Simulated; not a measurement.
# Li3Au, a composed functional: a self-consistent calculation at fixed positions

Program: an electronic-structure code (development build), plane waves with its own PAW datasets. The cell is strained, with displaced atoms. It was generated, and needn't be a real material.

## Input

Lengths are in Å, energies in eV and positions fractional. Keys for the starting density, mixing and convergence are left out.

```yaml
crystal:
  lattice:
    - [-0.041522, 3.212827, 2.956461]
    - [2.960807, 0.005958, 2.908981]
    - [3.024659, 3.229198, -0.057893]
  atoms:
    - { symbol: Li, position: [0.261366, 0.253586, 0.247876] }
    - { symbol: Li, position: [0.741481, 0.816193, 0.752662] }
    - { symbol: Li, position: [0.490547, 0.532252, 0.503225] }
    - { symbol: Au, position: [0.983373, 0.966975, 0.049842] }
kpoints:
  mp_grid: { grid: [5, 5, 5], shift: [0.5, 0.0, 0.0] }
magnetization:
  spin_polarized: false
scf:
  occupations: { method: cold, width: 0.022 }
  lower_state_search: "off"
hamiltonian:
  pseudopotentials: { kind: paw }
  xc: { exchange: r2scan, correlation: pbesol }
basis:
  ecutwfc: 500
```

## Result

- Free energy: -13795.1533 eV per cell, -3448.7883 eV per atom (its zero depends on the PAW datasets)
- Energy extrapolated to zero smearing: -13795.1534 eV per cell
- Valence electrons: 28
- k-points at the start of the run: 63
- Spin: not polarised

Electrons near each atom are the smooth valence density's integral over a sphere (radii in Å: Li 1.40, Au 1.40). The spheres may overlap, only waves up to 11 Å⁻¹ are summed, and the values aren't ionic charges.

| Atom | Electrons |
|---|---|
| Li 1 | 2.98 |
| Li 2 | 2.99 |
| Li 3 | 2.71 |
| Au 4 | 17.93 |

Long-wave Fourier components of the smooth valence density, as its integral over the cell times exp(-iG·r), in electrons:

| h k l | d, Å | Re | Im |
|---|---|---|---|
| 0 0 1 | 3.587 | 10.9 | -4.15 |
| 1 0 0 | 3.563 | 11.1 | 1.30 |
| 1 1 1 | 3.492 | 10.7 | 0.48 |
| 0 1 0 | 3.484 | 11.8 | 3.00 |
| 1 0 1 | 3.218 | 10.2 | -2.47 |
| 0 1 1 | 3.012 | 9.94 | -0.85 |
| 1 1 0 | 2.960 | 9.24 | 4.15 |
| 1 1 2 | 2.207 | 12.3 | -3.51 |
| 1 -1 0 | 2.191 | 12.5 | 0.21 |
| 0 1 -1 | 2.182 | 11.5 | 3.06 |
| 2 1 1 | 2.175 | 12.5 | -0.06 |
| 1 0 -1 | 2.150 | 11.8 | 3.30 |
| 1 2 1 | 2.075 | 11.3 | -0.26 |
| 1 0 2 | 1.925 | 4.31 | -3.30 |

This state isn't known to be the ground state.
